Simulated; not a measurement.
# HSiGaCa, PBE: a self-consistent calculation at fixed positions

Program: an electronic-structure code (development build), plane waves with its own PAW datasets. The cell matches entry 4124017 of the Crystallography Open Database, at 1.004 times its volume per atom.

## Input

Lengths are in Å, energies in eV and positions fractional. Keys for the starting density, mixing and convergence are left out.

```yaml
crystal:
  lattice:
    - [4.096945, 0.0, 0.0]
    - [-2.048472, 3.548062, 0.0]
    - [0.0, 0.0, 4.769604]
  atoms:
    - { symbol: H, position: [0.6667, 0.3333, 0.925] }
    - { symbol: Si, position: [0.3333, 0.6667, 0.4337] }
    - { symbol: Ga, position: [0.6667, 0.3333, 0.5568] }
    - { symbol: Ca, position: [0.0, 0.0, 0.0] }
kpoints:
  mp_grid: { grid: [5, 5, 4], shift: [0.0, 0.0, 0.0] }
magnetization:
  spin_polarized: false
scf:
  occupations: { method: fermi_dirac }
  lower_state_search: "off"
hamiltonian:
  pseudopotentials: { kind: paw }
  xc: pbe
basis:
  ecutwfc: 420
```

## Result

- Free energy: -6253.0286 eV per cell, -1563.2572 eV per atom (its zero depends on the PAW datasets)
- Energy extrapolated to zero smearing: -6253.0261 eV per cell
- Valence electrons: 28
- k-points at the start of the run: 33
- Spin: not polarised

Electrons near each atom are the smooth valence density's integral over a sphere (radii in Å: H 0.66, Si 1.40, Ga 1.40, Ca 1.40). The spheres may overlap, only waves up to 11 Å⁻¹ are summed, and the values aren't ionic charges.

| Atom | Electrons |
|---|---|
| H 1 | 0.67 |
| Si 2 | 3.37 |
| Ga 3 | 12.26 |
| Ca 4 | 8.43 |

Long-wave Fourier components of the smooth valence density, as its integral over the cell times exp(-iG·r), in electrons:

| h k l | d, Å | Re | Im |
|---|---|---|---|
| 0 0 1 | 4.770 | -4.25 | 3.21 |
| 0 1 0 | 3.548 | 0.13 | -7.77 |
| 1 0 0 | 3.548 | 0.13 | 7.77 |
| 1 -1 0 | 3.548 | 0.12 | -7.77 |
| 0 1 1 | 2.847 | 12.9 | 4.41 |
| 0 1 -1 | 2.847 | 6.30 | 7.40 |
| 1 0 1 | 2.847 | 6.30 | -7.40 |
| 1 0 -1 | 2.847 | 12.9 | -4.41 |
| 1 -1 1 | 2.847 | 12.9 | 4.41 |
| 1 -1 -1 | 2.847 | 6.30 | 7.40 |
| 0 0 2 | 2.385 | 11.1 | -4.44 |
| 1 1 0 | 2.049 | 11.2 | 0.00 |
| 2 -1 0 | 2.049 | 11.2 | 0.00 |
| 1 -2 0 | 2.049 | 11.2 | 0.00 |

This state isn't known to be the ground state.
